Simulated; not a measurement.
# Mn12P4, r2SCAN: a self-consistent calculation at fixed positions

Program: an electronic-structure code (development build), plane waves with its own PAW datasets. The cell matches entry 1537683 of the Crystallography Open Database, at 0.971 times its volume per atom.

## Input

Lengths are in Å, energies in eV and positions fractional. Keys for the starting density, mixing and convergence are left out.

```yaml
crystal:
  lattice:
    - [0.0, 0.0, 4.563067]
    - [4.544253, -4.544253, 2.281534]
    - [4.544253, 4.544253, -2.281534]
  atoms:
    - { symbol: Mn, position: [0.97, 0.944, 0.384] }
    - { symbol: Mn, position: [0.086, 0.384, 0.056] }
    - { symbol: Mn, position: [0.53, 0.056, 0.616] }
    - { symbol: Mn, position: [0.414, 0.616, 0.944] }
    - { symbol: Mn, position: [0.03, 0.333, 0.393] }
    - { symbol: Mn, position: [0.637, 0.393, 0.667] }
    - { symbol: Mn, position: [0.97, 0.667, 0.607] }
    - { symbol: Mn, position: [0.363, 0.607, 0.333] }
    - { symbol: P, position: [0.542, 0.248, 0.332] }
    - { symbol: P, position: [0.21, 0.332, 0.752] }
    - { symbol: P, position: [0.458, 0.752, 0.668] }
    - { symbol: P, position: [0.79, 0.668, 0.248] }
    - { symbol: Mn, position: [0.359, 0.971, 0.189] }
    - { symbol: Mn, position: [0.67, 0.189, 0.029] }
    - { symbol: Mn, position: [0.141, 0.029, 0.811] }
    - { symbol: Mn, position: [0.83, 0.811, 0.971] }
kpoints:
  mp_grid: { grid: [5, 3, 3], shift: [0.5, 0.0, 0.0] }
magnetization:
  spin_polarized: false
scf:
  occupations: { method: fermi_dirac, width: 0.0319 }
  lower_state_search: "off"
hamiltonian:
  pseudopotentials: { kind: paw }
  xc: r2scan
basis:
  ecutwfc: 500
```

## Result

- Free energy: -49882.8613 eV per cell, -3117.6788 eV per atom (its zero depends on the PAW datasets)
- Energy extrapolated to zero smearing: -49882.8190 eV per cell
- Valence electrons: 200
- k-points at the start of the run: 23
- Spin: not polarised

Electrons near each atom are the smooth valence density's integral over a sphere (radii in Å: Mn 1.40, P 1.39). The spheres may overlap, only waves up to 11 Å⁻¹ are summed, and the values aren't ionic charges.

| Atom | Electrons |
|---|---|
| Mn 1 | 15.02 |
| Mn 2 | 15.02 |
| Mn 3 | 15.02 |
| Mn 4 | 15.02 |
| Mn 5 | 15.09 |
| Mn 6 | 15.09 |
| Mn 7 | 15.09 |
| Mn 8 | 15.09 |
| P 9 | 5.53 |
| P 10 | 5.53 |
| P 11 | 5.53 |
| P 12 | 5.53 |
| Mn 13 | 14.85 |
| Mn 14 | 14.85 |
| Mn 15 | 14.85 |
| Mn 16 | 14.85 |

Long-wave Fourier components of the smooth valence density, as its integral over the cell times exp(-iG·r), in electrons:

| h k l | d, Å | Re | Im |
|---|---|---|---|
| 0 0 1 | 6.426 | 3.61 | 0.00 |
| 0 1 0 | 6.426 | 3.61 | 0.00 |
| 0 1 1 | 4.544 | 2.81 | 0.00 |
| 0 1 -1 | 4.544 | 2.81 | 0.00 |
| 1 0 0 | 4.078 | 3.96 | -5.47 |
| 1 0 -1 | 4.078 | 3.96 | 5.47 |
| 1 1 0 | 4.078 | 3.96 | 5.47 |
| 1 1 -1 | 4.078 | 3.96 | -5.47 |
| 0 0 2 | 3.213 | 11.4 | 0.00 |
| 0 2 0 | 3.213 | 11.4 | 0.00 |
| 1 0 1 | 3.035 | -19.6 | -6.92 |
| 1 0 -2 | 3.035 | -4.41 | -0.59 |
| 1 1 1 | 3.035 | -4.40 | -0.59 |
| 1 1 -2 | 3.035 | -19.6 | -6.92 |

This state isn't known to be the ground state.
